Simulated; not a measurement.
# Zn2As2Ca, a composed functional: a self-consistent calculation at fixed positions

Program: an electronic-structure code (development build), plane waves with its own PAW datasets. The cell is a known structure type with other elements put in, then strained and with its atoms displaced. It was generated, and needn't be a real material.

## Input

Lengths are in Å, energies in eV and positions fractional. Keys for the starting density, mixing and convergence are left out.

```yaml
crystal:
  lattice:
    - [2.096038, 3.648132, -0.002002]
    - [-2.138394, 3.672587, 0.016076]
    - [-0.030605, 0.013757, 7.264215]
  atoms:
    - { symbol: Zn, position: [0.334893, 0.335901, 0.621805] }
    - { symbol: Zn, position: [0.636477, 0.670594, 0.40458] }
    - { symbol: As, position: [0.333551, 0.349428, 0.268516] }
    - { symbol: As, position: [0.714013, 0.69954, 0.716788] }
    - { symbol: Ca, position: [0.987496, 0.033908, 0.999334] }
kpoints:
  mp_grid: { grid: [5, 5, 3], shift: [0.0, 0.0, 0.0] }
magnetization:
  spin_polarized: false
scf:
  occupations: { method: gaussian, width: 0.2382 }
  lower_state_search: "off"
hamiltonian:
  pseudopotentials: { kind: paw }
  xc: { exchange: slater, correlation: lyp }
basis:
  ecutwfc: 420
```

## Result

- Free energy: -17654.8442 eV per cell, -3530.9688 eV per atom (its zero depends on the PAW datasets)
- Energy extrapolated to zero smearing: -17654.8394 eV per cell
- Valence electrons: 64
- k-points at the start of the run: 38
- Spin: not polarised

Electrons near each atom are the smooth valence density's integral over a sphere (radii in Å: Zn 1.40, As 1.40, Ca 1.40). The spheres may overlap, only waves up to 11 Å⁻¹ are summed, and the values aren't ionic charges.

| Atom | Electrons |
|---|---|
| Zn 1 | 11.36 |
| Zn 2 | 11.37 |
| As 3 | 14.11 |
| As 4 | 14.25 |
| Ca 5 | 8.37 |

Long-wave Fourier components of the smooth valence density, as its integral over the cell times exp(-iG·r), in electrons:

| h k l | d, Å | Re | Im |
|---|---|---|---|
| 0 0 1 | 7.264 | -13.0 | 1.22 |
| 0 1 0 | 3.684 | -13.1 | 0.42 |
| 1 1 0 | 3.660 | -15.6 | 3.12 |
| 1 0 0 | 3.647 | -12.5 | 0.81 |
| 0 0 2 | 3.632 | -11.2 | -2.55 |
| 0 1 1 | 3.298 | 5.04 | -1.11 |
| 1 1 1 | 3.274 | 18.9 | -5.30 |
| 0 1 -1 | 3.273 | 22.9 | -5.49 |
| 1 0 -1 | 3.266 | 25.3 | -3.77 |
| 1 1 -1 | 3.264 | 8.80 | 6.18 |
| 1 0 1 | 3.252 | 4.65 | 2.48 |
| 0 1 2 | 2.598 | 3.29 | 0.93 |
| 1 1 2 | 2.583 | 24.0 | -3.25 |
| 1 0 -2 | 2.580 | 15.8 | 2.73 |

This state isn't known to be the ground state.
